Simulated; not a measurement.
# Re, PBE: a self-consistent calculation at fixed positions

Program: an electronic-structure code (development build), plane waves with its own PAW datasets. The system is an isolated atom, molecule or cluster in a periodic box.

## Input

Lengths are in Å, energies in eV and positions fractional. Keys for the starting density, mixing and convergence are left out.

```yaml
crystal:
  lattice:
    - [9.486693, 0.0, 0.0]
    - [0.0, 6.795558, 0.0]
    - [0.0, 0.0, 5.9727]
  atoms:
    - { symbol: Re, position: [0.56251, 0.399667, 0.351013] }
kpoints:
  mp_grid: { grid: [1, 1, 1], shift: [0.0, 0.0, 0.0] }
magnetization:
  spin_polarized: false
scf:
  occupations: { method: fermi_dirac }
  lower_state_search: "off"
hamiltonian:
  pseudopotentials: { kind: paw }
  xc: pbe
basis:
  ecutwfc: 420
```

## Result

- Free energy: -10857.4883 eV per cell, -10857.4883 eV per atom (its zero depends on the PAW datasets)
- Energy extrapolated to zero smearing: -10857.1419 eV per cell
- Valence electrons: 15
- k-points at the start of the run: 1
- Spin: not polarised

Electrons near each atom are the smooth valence density's integral over a sphere (radii in Å: Re 1.40). The spheres may overlap, only waves up to 11 Å⁻¹ are summed, and the values aren't ionic charges.

| Atom | Electrons |
|---|---|
| Re 1 | 12.85 |

Long-wave Fourier components of the smooth valence density, as its integral over the cell times exp(-iG·r), in electrons:

| h k l | d, Å | Re | Im |
|---|---|---|---|
| 1 0 0 | 9.487 | -12.9 | 5.33 |
| 0 1 0 | 6.796 | -10.5 | -7.66 |
| 0 0 1 | 5.973 | -7.39 | -10.0 |
| 1 1 0 | 5.524 | 11.8 | 2.86 |
| 1 -1 0 | 5.524 | 6.33 | -10.4 |
| 1 0 1 | 5.054 | 9.99 | 6.04 |
| 1 0 -1 | 5.054 | 2.80 | -11.3 |
| 2 0 0 | 4.743 | 8.06 | -8.06 |
| 0 1 1 | 4.486 | 0.05 | 11.0 |
| 0 1 -1 | 4.486 | 10.5 | -3.31 |
| 1 1 1 | 4.056 | -4.01 | -9.56 |
| 1 1 -1 | 4.056 | -7.94 | 6.67 |
| 1 -1 1 | 4.056 | -10.3 | 0.90 |
| 1 -1 -1 | 4.056 | 3.93 | 9.60 |

This state isn't known to be the ground state.
